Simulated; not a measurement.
# Ga8Ru3Tm3, a composed functional: a self-consistent calculation at fixed positions

Program: an electronic-structure code (development build), plane waves with its own PAW datasets. The cell is a crystal's, with a point defect. It was generated, and needn't be a real material.

## Input

Lengths are in Å, energies in eV and positions fractional. Keys for the starting density, mixing and convergence are left out.

```yaml
crystal:
  lattice:
    - [6.253024, 0.042054, 0.009107]
    - [0.042054, 6.26545, -0.034829]
    - [0.009107, -0.034829, 6.309384]
  atoms:
    - { symbol: Ga, position: [0.488351, 0.513446, 0.50338] }
    - { symbol: Ga, position: [0.20895, 0.206279, 0.204877] }
    - { symbol: Ga, position: [0.775251, 0.221254, 0.217243] }
    - { symbol: Ga, position: [0.809818, 0.790379, 0.232324] }
    - { symbol: Ga, position: [0.211043, 0.803104, 0.202932] }
    - { symbol: Ga, position: [0.212438, 0.783759, 0.793921] }
    - { symbol: Ga, position: [0.802058, 0.799239, 0.797861] }
    - { symbol: Ga, position: [0.78284, 0.215024, 0.791629] }
    - { symbol: Ru, position: [0.505088, 0.978581, 0.026085] }
    - { symbol: Ru, position: [0.987602, 0.494582, 0.989141] }
    - { symbol: Ru, position: [0.003874, 0.007673, 0.504034] }
    - { symbol: Tm, position: [0.986731, 0.517677, 0.501392] }
    - { symbol: Tm, position: [0.505727, 0.993307, 0.494692] }
    - { symbol: Tm, position: [0.484119, 0.474584, 0.972387] }
kpoints:
  mp_grid: { grid: [3, 3, 3], shift: [0.0, 0.0, 0.0] }
magnetization:
  spin_polarized: false
scf:
  occupations: { method: fermi_dirac }
  lower_state_search: "off"
hamiltonian:
  pseudopotentials: { kind: paw }
  xc: { exchange: { b88: 0.79, slater: 0.21 }, correlation: lyp }
basis:
  ecutwfc: 420
```

## Result

- Free energy: -86292.2541 eV per cell, -6163.7324 eV per atom (its zero depends on the PAW datasets)
- Energy extrapolated to zero smearing: -86291.6754 eV per cell
- Valence electrons: 221
- k-points at the start of the run: 14
- Spin: not polarised

Electrons near each atom are the smooth valence density's integral over a sphere (radii in Å: Ga 1.40, Ru 1.40, Tm 1.40). The spheres may overlap, only waves up to 11 Å⁻¹ are summed, and the values aren't ionic charges.

| Atom | Electrons |
|---|---|
| Ga 1 | 12.00 |
| Ga 2 | 12.27 |
| Ga 3 | 12.30 |
| Ga 4 | 12.46 |
| Ga 5 | 12.48 |
| Ga 6 | 12.31 |
| Ga 7 | 12.40 |
| Ga 8 | 12.34 |
| Ru 9 | 15.38 |
| Ru 10 | 15.36 |
| Ru 11 | 15.39 |
| Tm 12 | 21.07 |
| Tm 13 | 21.01 |
| Tm 14 | 21.02 |

Long-wave Fourier components of the smooth valence density, as its integral over the cell times exp(-iG·r), in electrons:

| h k l | d, Å | Re | Im |
|---|---|---|---|
| 0 0 1 | 6.309 | 1.38 | -9.51 |
| 0 1 0 | 6.265 | 2.74 | 12.4 |
| 1 0 0 | 6.253 | 2.74 | 11.8 |
| 0 1 -1 | 4.470 | -6.66 | 7.33 |
| 1 1 0 | 4.456 | -4.87 | 8.46 |
| 1 0 1 | 4.448 | -24.8 | -3.74 |
| 1 0 -1 | 4.434 | -6.51 | 0.84 |
| 0 1 1 | 4.421 | -25.0 | -12.7 |
| 1 -1 0 | 4.396 | -26.7 | -3.99 |
| 1 1 -1 | 3.649 | 18.9 | -10.2 |
| 1 1 1 | 3.630 | 5.84 | 16.9 |
| 1 -1 1 | 3.624 | 3.38 | -5.89 |
| 1 -1 -1 | 3.590 | 8.27 | 4.34 |
| 0 0 2 | 3.155 | 29.6 | 2.45 |

This state isn't known to be the ground state.
